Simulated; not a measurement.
# O3SmFe, B3LYP5: a self-consistent calculation at fixed positions

Program: an electronic-structure code (development build), plane waves with its own PAW datasets. The cell is a known structure type with other elements put in, at an estimated volume. It was generated, and needn't be a real material.

## Input

Lengths are in Å, energies in eV and positions fractional. Keys for the starting density, mixing and convergence are left out.

```yaml
crystal:
  lattice:
    - [3.803675, 0.0, 0.0]
    - [0.0, 3.803675, 0.0]
    - [0.0, 0.0, 3.803675]
  atoms:
    - { symbol: O, position: [0.5, 0.5, 0.0], spin: 0.0 }
    - { symbol: O, position: [0.0, 0.5, 0.5], spin: 0.0 }
    - { symbol: O, position: [0.5, 0.0, 0.5], spin: 0.0 }
    - { symbol: Sm, position: [0.0, 0.0, 0.0], spin: 5.0 }
    - { symbol: Fe, position: [0.5, 0.5, 0.5], spin: 4.0 }
kpoints:
  mp_grid: { grid: [3, 3, 3], shift: [0, 0, 0] }
magnetization:
  spin_polarized: true
scf:
  occupations: { method: fermi_dirac, width: 0.1249 }
hamiltonian:
  pseudopotentials: { kind: paw }
  xc: b3lyp5
basis:
  ecutwfc: 420
```

## Result

The hybrid ran on the mesh above. Its free energy and density were then corrected to a 5×5×5 mesh, by adding the change that a BLYP run showed between the two meshes.

- Free energy: -14444.5563 eV per cell, -2888.9113 eV per atom (its zero depends on the PAW datasets)
- Valence electrons: 50
- Spin: collinear
- Total spin moment of the cell: about 8.0 μB

Electrons near each atom are the smooth valence density's integral over a sphere (radii in Å: O 0.95, Sm 1.40, Fe 1.40). The spheres may overlap, only waves up to 11 Å⁻¹ are summed, and the values aren't ionic charges. The spin moments are the program's own, from other spheres that don't overlap.

| Atom | Electrons | Spin moment, μB |
|---|---|---|
| O 1 | 5.78 | -0.05 |
| O 2 | 5.78 | -0.07 |
| O 3 | 5.78 | 0.03 |
| Sm 4 | 13.45 | 5.16 |
| Fe 5 | 16.97 | 2.55 |

Long-wave Fourier components of the smooth valence density, as its integral over the cell times exp(-iG·r), in electrons:

| h k l | d, Å | Re | Im |
|---|---|---|---|
| 0 0 1 | 3.804 | -7.23 | 0.00 |
| 0 1 0 | 3.804 | -7.31 | 0.00 |
| 1 0 0 | 3.804 | -7.22 | 0.00 |
| 0 1 1 | 2.690 | 14.1 | 0.00 |
| 0 1 -1 | 2.690 | 14.0 | 0.00 |
| 1 0 1 | 2.690 | 14.0 | 0.00 |
| 1 0 -1 | 2.690 | 14.0 | 0.00 |
| 1 1 0 | 2.690 | 14.0 | 0.00 |
| 1 -1 0 | 2.690 | 14.0 | 0.00 |
| 1 1 1 | 2.196 | 7.16 | 0.00 |
| 1 1 -1 | 2.196 | 7.20 | 0.00 |
| 1 -1 1 | 2.196 | 7.20 | 0.00 |
| 1 -1 -1 | 2.196 | 7.16 | 0.00 |
| 0 0 2 | 1.902 | 21.0 | 0.00 |

This state isn't known to be the ground state. A hybrid can settle in a wrong state on a partly filled d or f shell, so these values are doubtful.
